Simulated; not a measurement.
# O3Cu2Ca, ωPBEh: a self-consistent calculation at fixed positions

Program: an electronic-structure code (development build), plane waves with its own PAW datasets. The cell is a known structure type with other elements put in, then strained and with its atoms displaced. It was generated, and needn't be a real material.

## Input

Lengths are in Å, energies in eV and positions fractional. Keys for the starting density, mixing and convergence are left out.

```yaml
crystal:
  lattice:
    - [3.916155, 0.051062, 0.020412]
    - [1.882985, -5.779197, 0.115429]
    - [-0.018134, 0.063566, -3.360624]
  atoms:
    - { symbol: O, position: [0.496947, 0.991105, 0.993517] }
    - { symbol: Cu, position: [0.344366, 0.334845, 0.003031], spin: 1.0 }
    - { symbol: Cu, position: [0.665909, 0.665478, 0.9772], spin: -1.0 }
    - { symbol: O, position: [0.174224, 0.662254, 0.005065] }
    - { symbol: O, position: [0.824128, 0.351084, 0.013047] }
    - { symbol: Ca, position: [0.980406, 0.00937, 0.484173] }
kpoints:
  mp_grid: { grid: [5, 3, 5], shift: [0, 0, 0] }
magnetization:
  spin_polarized: true
scf:
  occupations: { method: fermi_dirac }
hamiltonian:
  pseudopotentials: { kind: paw }
  xc: wpbeh
basis:
  ecutwfc: 420
```

## Result

- Free energy: -16770.6490 eV per cell, -2795.1082 eV per atom (its zero depends on the PAW datasets)
- Energy extrapolated to zero smearing: -16770.6489 eV per cell
- Valence electrons: 66
- k-points at the start of the run: 38
- Spin: collinear
- Total spin moment of the cell: about 0.0 μB

Electrons near each atom are the smooth valence density's integral over a sphere (radii in Å: O 0.95, Cu 1.40, Ca 1.40). The spheres may overlap, only waves up to 11 Å⁻¹ are summed, and the values aren't ionic charges. The spin moments are the program's own, from other spheres that don't overlap.

| Atom | Electrons | Spin moment, μB |
|---|---|---|
| O 1 | 5.72 | 0.01 |
| Cu 2 | 19.03 | 0.71 |
| Cu 3 | 19.30 | -0.71 |
| O 4 | 5.74 | -0.04 |
| O 5 | 5.76 | 0.05 |
| Ca 6 | 8.39 | 0.00 |

Long-wave Fourier components of the smooth valence density, as its integral over the cell times exp(-iG·r), in electrons:

| h k l | d, Å | Re | Im |
|---|---|---|---|
| 0 1 0 | 5.800 | -10.2 | 0.15 |
| 1 0 0 | 3.739 | -10.6 | 1.27 |
| 1 1 0 | 3.680 | -7.95 | 0.34 |
| 0 0 1 | 3.359 | 38.5 | 0.90 |
| 0 1 -1 | 2.955 | -18.2 | 1.64 |
| 0 2 0 | 2.900 | -7.22 | 0.14 |
| 0 1 1 | 2.861 | -22.2 | -0.30 |
| 1 -1 0 | 2.788 | 20.1 | -0.17 |
| 1 2 0 | 2.716 | 20.0 | -0.81 |
| 1 1 -1 | 2.509 | -18.7 | 1.46 |
| 1 0 1 | 2.500 | -20.6 | -1.94 |
| 1 0 -1 | 2.497 | -17.4 | 1.33 |
| 1 1 1 | 2.454 | -14.9 | -1.82 |
| 0 2 -1 | 2.237 | -17.1 | 2.11 |

This state isn't known to be the ground state.
